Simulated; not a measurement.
# Zr2Si2O8, r2SCAN: a self-consistent calculation at fixed positions

Program: an electronic-structure code (development build), plane waves with its own PAW datasets. The cell matches entry 9005518 of the Crystallography Open Database, at 0.980 times its volume per atom.

## Input

Lengths are in Å, energies in eV and positions fractional. Keys for the starting density, mixing and convergence are left out.

```yaml
crystal:
  lattice:
    - [-3.279365, 3.279365, 2.968704]
    - [3.279365, -3.279365, 2.968704]
    - [3.279365, 3.279365, -2.968704]
  atoms:
    - { symbol: Zr, position: [0.875, 0.125, 0.75] }
    - { symbol: Zr, position: [0.125, 0.875, 0.25] }
    - { symbol: Si, position: [0.375, 0.625, 0.75] }
    - { symbol: Si, position: [0.625, 0.375, 0.25] }
    - { symbol: O, position: [0.26119, 0.19533, 0.06586] }
    - { symbol: O, position: [0.19533, 0.62947, 0.93414] }
    - { symbol: O, position: [0.62947, 0.19533, 0.43414] }
    - { symbol: O, position: [0.19533, 0.26119, 0.56586] }
    - { symbol: O, position: [0.73881, 0.80467, 0.93414] }
    - { symbol: O, position: [0.80467, 0.73881, 0.43414] }
    - { symbol: O, position: [0.37053, 0.80467, 0.56586] }
    - { symbol: O, position: [0.80467, 0.37053, 0.06586] }
kpoints:
  mp_grid: { grid: [4, 4, 4], shift: [0.0, 0.0, 0.0] }
magnetization:
  spin_polarized: false
scf:
  occupations: { method: fermi_dirac }
  lower_state_search: "off"
hamiltonian:
  pseudopotentials: { kind: paw }
  xc: r2scan
basis:
  ecutwfc: 500
```

## Result

- Free energy: -14237.0529 eV per cell, -1186.4211 eV per atom (its zero depends on the PAW datasets)
- Energy extrapolated to zero smearing: -14237.0529 eV per cell
- Valence electrons: 80
- k-points at the start of the run: 13
- Spin: not polarised

Electrons near each atom are the smooth valence density's integral over a sphere (radii in Å: Zr 1.40, Si 1.40, O 0.95). The spheres may overlap, only waves up to 11 Å⁻¹ are summed, and the values aren't ionic charges.

| Atom | Electrons |
|---|---|
| Zr 1 | 10.19 |
| Zr 2 | 10.19 |
| Si 3 | 7.60 |
| Si 4 | 7.60 |
| O 5 | 5.95 |
| O 6 | 5.95 |
| O 7 | 5.95 |
| O 8 | 5.95 |
| O 9 | 5.95 |
| O 10 | 5.95 |
| O 11 | 5.95 |
| O 12 | 5.95 |

Long-wave Fourier components of the smooth valence density, as its integral over the cell times exp(-iG·r), in electrons:

| h k l | d, Å | Re | Im |
|---|---|---|---|
| 1 0 -1 | 4.402 | 7.76 | 0.00 |
| 0 1 0 | 4.402 | 7.76 | 0.00 |
| 0 1 -1 | 4.402 | -7.76 | 0.00 |
| 1 0 0 | 4.402 | 7.76 | 0.00 |
| 1 -1 -1 | 3.279 | 21.1 | 0.00 |
| 1 -1 1 | 3.279 | -21.1 | 0.00 |
| 2 -1 -1 | 2.630 | -3.92 | 0.00 |
| 0 1 1 | 2.630 | -3.92 | 0.00 |
| 0 1 -2 | 2.630 | 3.92 | 0.00 |
| 1 0 1 | 2.630 | 3.92 | 0.00 |
| 1 0 -2 | 2.630 | 3.92 | 0.00 |
| 1 -2 0 | 2.630 | 3.92 | 0.00 |
| 1 -2 1 | 2.630 | 3.92 | 0.00 |
| 2 -1 0 | 2.630 | 3.92 | 0.00 |

This state isn't known to be the ground state.
